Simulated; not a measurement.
# Ag5Ba2LaS6, LDA: a self-consistent calculation at fixed positions

Program: an electronic-structure code (development build), plane waves with its own PAW datasets. The cell is a slab in vacuum. It was generated, and needn't be a real material.

## Input

Lengths are in Å, energies in eV and positions fractional. Keys for the starting density, mixing and convergence are left out.

```yaml
crystal:
  lattice:
    - [4.279199, 0.0, 0.0]
    - [-1.826081, 13.6343, 0.0]
    - [0.0, 0.0, 22.12631267]
  atoms:
    - { symbol: Ag, position: [0.252331, 0.551984, 0.53872892] }
    - { symbol: Ag, position: [0.072498, 0.186335, 0.44181492] }
    - { symbol: Ag, position: [0.329647, 0.707908, 0.615842] }
    - { symbol: Ba, position: [0.556198, 0.068194, 0.57241859] }
    - { symbol: Ba, position: [0.838248, 0.652879, 0.42464229] }
    - { symbol: La, position: [0.665093, 0.370284, 0.49923664] }
    - { symbol: S, position: [0.356572, 0.725985, 0.51789193] }
    - { symbol: S, position: [0.999315, 0.989285, 0.46536238] }
    - { symbol: S, position: [0.222494, 0.49117, 0.442511] }
    - { symbol: S, position: [0.125759, 0.254518, 0.55892224] }
    - { symbol: Ag, position: [0.47425, 0.897865, 0.43343225] }
    - { symbol: Ag, position: [0.867702, 0.831917, 0.55652855] }
    - { symbol: S, position: [0.734718, 0.488867, 0.60603324] }
    - { symbol: S, position: [0.594901, 0.233299, 0.384158] }
kpoints:
  mp_grid: { grid: [4, 2, 1], shift: [0.5, 0.0, 0.0] }
magnetization:
  spin_polarized: false
scf:
  occupations: { method: fermi_dirac }
  lower_state_search: "off"
hamiltonian:
  pseudopotentials: { kind: paw }
  xc: lda
efield:
  axis: 3
  dipole_correction: true
  amplitude: 0.205
basis:
  ecutwfc: 420
```

## Result

- Free energy: -60148.3673 eV per cell, -4296.3120 eV per atom (its zero depends on the PAW datasets)
- Energy extrapolated to zero smearing: -60148.2468 eV per cell
- Valence electrons: 162
- k-points at the start of the run: 4
- Spin: not polarised

Electrons near each atom are the smooth valence density's integral over a sphere (radii in Å: Ag 1.40, Ba 1.40, La 1.40, S 1.32). The spheres may overlap, only waves up to 11 Å⁻¹ are summed, and the values aren't ionic charges.

| Atom | Electrons |
|---|---|
| Ag 1 | 18.27 |
| Ag 2 | 17.97 |
| Ag 3 | 18.07 |
| Ba 4 | 7.28 |
| Ba 5 | 7.36 |
| La 6 | 8.14 |
| S 7 | 5.49 |
| S 8 | 5.15 |
| S 9 | 5.42 |
| S 10 | 5.20 |
| Ag 11 | 17.92 |
| Ag 12 | 17.91 |
| S 13 | 5.07 |
| S 14 | 5.07 |

Long-wave Fourier components of the smooth valence density, as its integral over the cell times exp(-iG·r), in electrons:

| h k l | d, Å | Re | Im |
|---|---|---|---|
| 0 0 1 | 22.126 | -145 | 8.06 |
| 0 1 0 | 13.634 | -1.54 | 23.8 |
| 0 1 1 | 11.607 | -16.9 | -30.2 |
| 0 1 -1 | 11.607 | 18.7 | -9.42 |
| 0 0 2 | 11.063 | 100 | -11.3 |
| 0 1 2 | 8.591 | 27.8 | 27.0 |
| 0 1 -2 | 8.591 | -27.5 | -7.62 |
| 0 0 3 | 7.375 | -45.8 | 8.00 |
| 0 2 0 | 6.817 | -15.2 | -4.63 |
| 0 2 1 | 6.515 | 14.8 | -0.65 |
| 0 2 -1 | 6.515 | 7.03 | 5.25 |
| 0 1 3 | 6.487 | -26.2 | -17.1 |
| 0 1 -3 | 6.487 | 26.9 | 21.3 |
| 0 2 2 | 5.804 | -6.13 | 7.44 |

This state isn't known to be the ground state.
